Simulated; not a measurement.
# PrAu, HSE06: a self-consistent calculation at fixed positions

Program: an electronic-structure code (development build), plane waves with its own PAW datasets. The cell is a known structure type with other elements put in, at an estimated volume. It was generated, and needn't be a real material.

## Input

Lengths are in Å, energies in eV and positions fractional. Keys for the starting density, mixing and convergence are left out.

```yaml
crystal:
  lattice:
    - [3.663298, 0.0, 0.0]
    - [0.0, 3.663298, 0.0]
    - [0.0, 0.0, 3.663298]
  atoms:
    - { symbol: Pr, position: [0.5, 0.5, 0.5] }
    - { symbol: Au, position: [0.0, 0.0, 0.0] }
kpoints:
  mp_grid: { grid: [3, 3, 3], shift: [0, 0, 0] }
magnetization:
  spin_polarized: false
scf:
  occupations: { method: fermi_dirac }
hamiltonian:
  pseudopotentials: { kind: paw }
  xc: hse06
basis:
  ecutwfc: 420
```

## Result

The hybrid ran on the mesh above. Its free energy and density were then corrected to a 5×5×5 mesh, by adding the change that a PBE run showed between the two meshes.

- Free energy: -20089.7876 eV per cell, -10044.8938 eV per atom (its zero depends on the PAW datasets)
- Valence electrons: 32
- Spin: not polarised

Electrons near each atom are the smooth valence density's integral over a sphere (radii in Å: Pr 1.40, Au 1.40). The spheres may overlap, only waves up to 11 Å⁻¹ are summed, and the values aren't ionic charges.

| Atom | Electrons |
|---|---|
| Pr 1 | 10.37 |
| Au 2 | 17.93 |

Long-wave Fourier components of the smooth valence density, as its integral over the cell times exp(-iG·r), in electrons:

| h k l | d, Å | Re | Im |
|---|---|---|---|
| 0 0 1 | 3.663 | 6.61 | 0.00 |
| 0 1 0 | 3.663 | 6.61 | 0.00 |
| 1 0 0 | 3.663 | 6.61 | 0.00 |
| 0 1 1 | 2.590 | 14.5 | 0.00 |
| 0 1 -1 | 2.590 | 14.5 | 0.00 |
| 1 0 1 | 2.590 | 14.5 | 0.00 |
| 1 0 -1 | 2.590 | 14.5 | 0.00 |
| 1 1 0 | 2.590 | 14.5 | 0.00 |
| 1 -1 0 | 2.590 | 14.5 | 0.00 |
| 1 1 1 | 2.115 | 4.69 | 0.00 |
| 1 1 -1 | 2.115 | 4.74 | 0.00 |
| 1 -1 1 | 2.115 | 4.74 | 0.00 |
| 1 -1 -1 | 2.115 | 4.74 | 0.00 |
| 0 0 2 | 1.832 | 7.74 | 0.00 |

A later search on this cell and these settings reached a state 168 meV per atom lower, so the state above isn't the ground state.
